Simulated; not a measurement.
# Cr2S2, LDA with spin-orbit coupling: a self-consistent calculation at fixed positions

Program: an electronic-structure code (development build), plane waves with its own PAW datasets. The cell is a known structure type with other elements put in, at an estimated volume, with no exact symmetry. It was generated, and needn't be a real material.

## Input

Lengths are in Å, energies in eV and positions fractional. Keys for the starting density, mixing and convergence are left out.

```yaml
crystal:
  lattice:
    - [0.00778, 5.098154, 5.087334]
    - [2.459112, 0.030795, 2.516761]
    - [2.509805, 2.572865, -0.019898]
  atoms:
    - { symbol: Cr, position: [0.4936685, 0.996515, 0.009427], spin: 2.78, spin_axis: [0.0, 0.0, 1.0] }
    - { symbol: S, position: [0.2466205, 0.535674, 0.466456] }
    - { symbol: Cr, position: [0.9936685, 0.996515, 0.009427], spin: 2.78, spin_axis: [0.90294, 0.0, 0.42976] }
    - { symbol: S, position: [0.7466205, 0.535674, 0.466456] }
kpoints:
  mp_grid: { grid: [3, 6, 6], shift: [0.0, 0.0, 0.0] }
magnetization:
  noncollinear: true
  spin_orbit: true
scf:
  occupations: { method: fermi_dirac, width: 0.063 }
hamiltonian:
  pseudopotentials: { kind: paw_fr }
  xc: lda
basis:
  ecutwfc: 420
```

## Result

The moments were held by a constraint that the input above leaves out: spin_locking {"lock_directions": true}.

- Free energy: -8386.1725 eV per cell, -2096.5431 eV per atom (its zero depends on the PAW datasets)
- Energy extrapolated to zero smearing: -8386.1472 eV per cell
- Valence electrons: 40
- k-points at the start of the run: 108
- Spin: spinor wavefunctions
- Total spin moment of the cell: about (3.3, 0.0, 5.2) μB

Electrons near each atom are the smooth valence density's integral over a sphere (radii in Å: Cr 1.40, S 1.32). The spheres may overlap, only waves up to 11 Å⁻¹ are summed, and the values aren't ionic charges. The spin moments are the program's own, under a smooth weight round each atom that overlaps its neighbours', so an atom can show some of a neighbour's spin and they needn't add up to the total.

| Atom | Electrons | Spin moment (x, y, z), μB |
|---|---|---|
| Cr 1 | 13.21 | 0.01, 0.00, 3.04 |
| S 2 | 5.47 | 0.06, 0.00, 0.10 |
| Cr 3 | 13.21 | 2.74, 0.00, 1.31 |
| S 4 | 5.47 | 0.07, 0.00, 0.10 |

Long-wave Fourier components of the smooth valence density, as the integral over the cell of the density times exp(-iG·r), in electrons:

| h k l | d, Å | Re | Im |
|---|---|---|---|
| 0 0 1 | 2.949 | 13.5 | -2.23 |
| 2 1 1 | 2.918 | 13.4 | 0.63 |
| 2 0 0 | 2.912 | 13.4 | 1.26 |
| 0 1 0 | 2.870 | 13.5 | 1.53 |
| 2 0 1 | 2.545 | 20.3 | 1.25 |
| 2 1 0 | 2.540 | 20.2 | 1.04 |
| 0 1 1 | 2.482 | 19.8 | -0.66 |
| 4 1 1 | 1.801 | 12.6 | 1.50 |
| 2 1 2 | 1.796 | 12.6 | 0.00 |
| 0 1 -1 | 1.795 | 12.5 | 0.59 |
| 2 0 -1 | 1.792 | 12.5 | 1.48 |
| 2 2 1 | 1.759 | 12.1 | 0.59 |
| 2 -1 0 | 1.758 | 12.1 | 0.85 |
| 2 0 2 | 1.542 | 9.44 | -0.40 |
